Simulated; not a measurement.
# Be9O9, LDA +U: a self-consistent calculation at fixed positions

Program: an electronic-structure code (development build), plane waves with its own PAW datasets. The cell is a slab in vacuum. It was generated, and needn't be a real material.

## Input

Lengths are in Å, energies in eV and positions fractional. Keys for the starting density, mixing and convergence are left out.

```yaml
crystal:
  lattice:
    - [8.01613446, 0.0, 0.0]
    - [-4.00806723, 6.94217608, 0.0]
    - [0.0, 0.0, 12.0]
  atoms:
    - { symbol: Be, position: [0.015375944, 0.007687972, 0.5] }
    - { symbol: Be, position: [0.0, 0.333333333, 0.5] }
    - { symbol: Be, position: [0.0, 0.666666667, 0.5] }
    - { symbol: Be, position: [0.333333333, 0.0, 0.5] }
    - { symbol: Be, position: [0.333333333, 0.333333333, 0.5] }
    - { symbol: Be, position: [0.333333333, 0.666666667, 0.5] }
    - { symbol: Be, position: [0.658978695, 0.007687972, 0.5] }
    - { symbol: Be, position: [0.666666667, 0.333333333, 0.5] }
    - { symbol: Be, position: [0.658978695, 0.651290722, 0.5] }
    - { symbol: O, position: [0.111111111, 0.222222222, 0.5] }
    - { symbol: O, position: [0.111111111, 0.555555556, 0.5] }
    - { symbol: O, position: [0.111111111, 0.888888889, 0.5] }
    - { symbol: O, position: [0.444444444, 0.222222222, 0.5] }
    - { symbol: O, position: [0.444444444, 0.555555556, 0.5] }
    - { symbol: O, position: [0.444444444, 0.888888889, 0.5] }
    - { symbol: O, position: [0.777777778, 0.222222222, 0.5] }
    - { symbol: O, position: [0.777777778, 0.555555556, 0.5] }
    - { symbol: O, position: [0.777777778, 0.888888889, 0.5], spin: 1.0 }
kpoints:
  mp_grid: { grid: [3, 3, 1], shift: [0.0, 0.0, 0.0] }
magnetization:
  spin_polarized: true
scf:
  occupations: { method: fermi_dirac }
hamiltonian:
  pseudopotentials: { kind: paw }
  xc: lda
  hubbard:
    projectors: all-electron-ortho-atomic
    sites: [{ species: O, l: p, u_eff: 7.24 }]
basis:
  ecutwfc: 420
total_charge: 1
```

## Result

- Free energy: -5798.5886 eV per cell, -322.1438 eV per atom (its zero depends on the PAW datasets)
- Energy extrapolated to zero smearing: -5798.5886 eV per cell
- Valence electrons: 71
- k-points at the start of the run: 3
- Spin: collinear
- Total spin moment of the cell: about 1.0 μB

Electrons near each atom are the smooth valence density's integral over a sphere (radii in Å: Be 1.31, O 0.95). The spheres may overlap, only waves up to 11 Å⁻¹ are summed, and the values aren't ionic charges. The spin moments are the program's own, from other spheres that don't overlap.

| Atom | Electrons | Spin moment, μB |
|---|---|---|
| Be 1 | 4.72 | 0.00 |
| Be 2 | 4.67 | 0.00 |
| Be 3 | 4.67 | 0.00 |
| Be 4 | 4.67 | 0.00 |
| Be 5 | 4.67 | 0.00 |
| Be 6 | 4.67 | 0.00 |
| Be 7 | 4.72 | 0.00 |
| Be 8 | 4.67 | 0.00 |
| Be 9 | 4.72 | 0.00 |
| O 10 | 5.98 | 0.00 |
| O 11 | 5.96 | 0.00 |
| O 12 | 5.98 | 0.00 |
| O 13 | 5.96 | 0.00 |
| O 14 | 5.98 | 0.00 |
| O 15 | 5.98 | 0.00 |
| O 16 | 5.98 | 0.00 |
| O 17 | 5.98 | 0.00 |
| O 18 | 5.56 | 0.68 |

Long-wave Fourier components of the smooth valence density, as its integral over the cell times exp(-iG·r), in electrons:

| h k l | d, Å | Re | Im |
|---|---|---|---|
| 0 0 1 | 12.000 | -68.9 | 0.00 |
| 0 1 0 | 6.942 | -0.47 | -0.49 |
| 1 0 0 | 6.942 | -0.19 | -0.65 |
| 1 -1 0 | 6.942 | -0.47 | -0.49 |
| 0 1 1 | 6.009 | 0.43 | 0.45 |
| 0 1 -1 | 6.009 | 0.43 | 0.45 |
| 1 0 1 | 6.009 | 0.17 | 0.59 |
| 1 0 -1 | 6.009 | 0.17 | 0.59 |
| 1 -1 1 | 6.009 | 0.43 | 0.45 |
| 1 -1 -1 | 6.009 | 0.43 | 0.45 |
| 0 0 2 | 6.000 | 63.3 | 0.00 |
| 0 1 2 | 4.540 | -0.32 | -0.35 |
| 0 1 -2 | 4.540 | -0.32 | -0.35 |
| 1 0 2 | 4.540 | -0.14 | -0.45 |

This state isn't known to be the ground state.
